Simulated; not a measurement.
# In2ZnTe4, a composed functional: a self-consistent calculation at fixed positions

Program: an electronic-structure code (development build), plane waves with its own PAW datasets. The cell is strained, with displaced atoms. It was generated, and needn't be a real material.

## Input

Lengths are in Å, energies in eV and positions fractional. Keys for the starting density, mixing and convergence are left out.

```yaml
crystal:
  lattice:
    - [0.033825, 6.097711, 0.015195]
    - [6.092246, 0.033825, -0.033476]
    - [3.096501, 3.050578, -6.1341]
  atoms:
    - { symbol: In, position: [0.536306, 0.51219, 0.978498] }
    - { symbol: In, position: [0.728523, 0.252267, 0.490868] }
    - { symbol: Zn, position: [0.019787, 0.009135, 0.976647] }
    - { symbol: Te, position: [0.375845, 0.396654, 0.747892] }
    - { symbol: Te, position: [0.632239, 0.165487, 0.232479] }
    - { symbol: Te, position: [0.804916, 0.87118, 0.763155] }
    - { symbol: Te, position: [0.145712, 0.658993, 0.225511] }
kpoints:
  mp_grid: { grid: [4, 4, 3], shift: [0.5, 0.5, 0.5] }
magnetization:
  spin_polarized: false
scf:
  occupations: { method: gaussian, width: 0.091 }
  lower_state_search: "off"
hamiltonian:
  pseudopotentials: { kind: paw }
  xc: { exchange: r2scan, correlation: pbesol }
basis:
  ecutwfc: 500
```

## Result

- Free energy: -42589.4311 eV per cell, -6084.2044 eV per atom (its zero depends on the PAW datasets)
- Energy extrapolated to zero smearing: -42589.4311 eV per cell
- Valence electrons: 102
- k-points at the start of the run: 24
- Spin: not polarised

Electrons near each atom are the smooth valence density's integral over a sphere (radii in Å: In 1.40, Zn 1.40, Te 1.40). The spheres may overlap, only waves up to 11 Å⁻¹ are summed, and the values aren't ionic charges.

| Atom | Electrons |
|---|---|
| In 1 | 12.04 |
| In 2 | 11.67 |
| Zn 3 | 11.13 |
| Te 4 | 14.29 |
| Te 5 | 14.41 |
| Te 6 | 14.54 |
| Te 7 | 14.22 |

Long-wave Fourier components of the smooth valence density, as its integral over the cell times exp(-iG·r), in electrons:

| h k l | d, Å | Re | Im |
|---|---|---|---|
| 0 0 1 | 6.125 | 15.1 | 2.58 |
| 0 1 1 | 5.479 | -1.98 | 11.2 |
| 1 0 0 | 5.470 | -7.18 | 14.0 |
| 1 0 1 | 5.447 | -1.10 | -12.6 |
| 0 1 0 | 5.431 | -2.15 | -8.95 |
| 1 1 1 | 4.334 | 10.2 | -11.2 |
| 1 -1 0 | 4.286 | 8.79 | -0.64 |
| 1 1 2 | 3.545 | 26.7 | -39.8 |
| 1 1 0 | 3.531 | 29.1 | 37.4 |
| 1 -1 -1 | 3.530 | 32.3 | -45.0 |
| 1 -1 1 | 3.493 | 15.0 | 43.4 |
| 0 1 2 | 3.409 | 2.09 | -6.41 |
| 1 0 -1 | 3.401 | 5.07 | -3.95 |
| 1 0 2 | 3.385 | 0.62 | 7.41 |

This state isn't known to be the ground state.
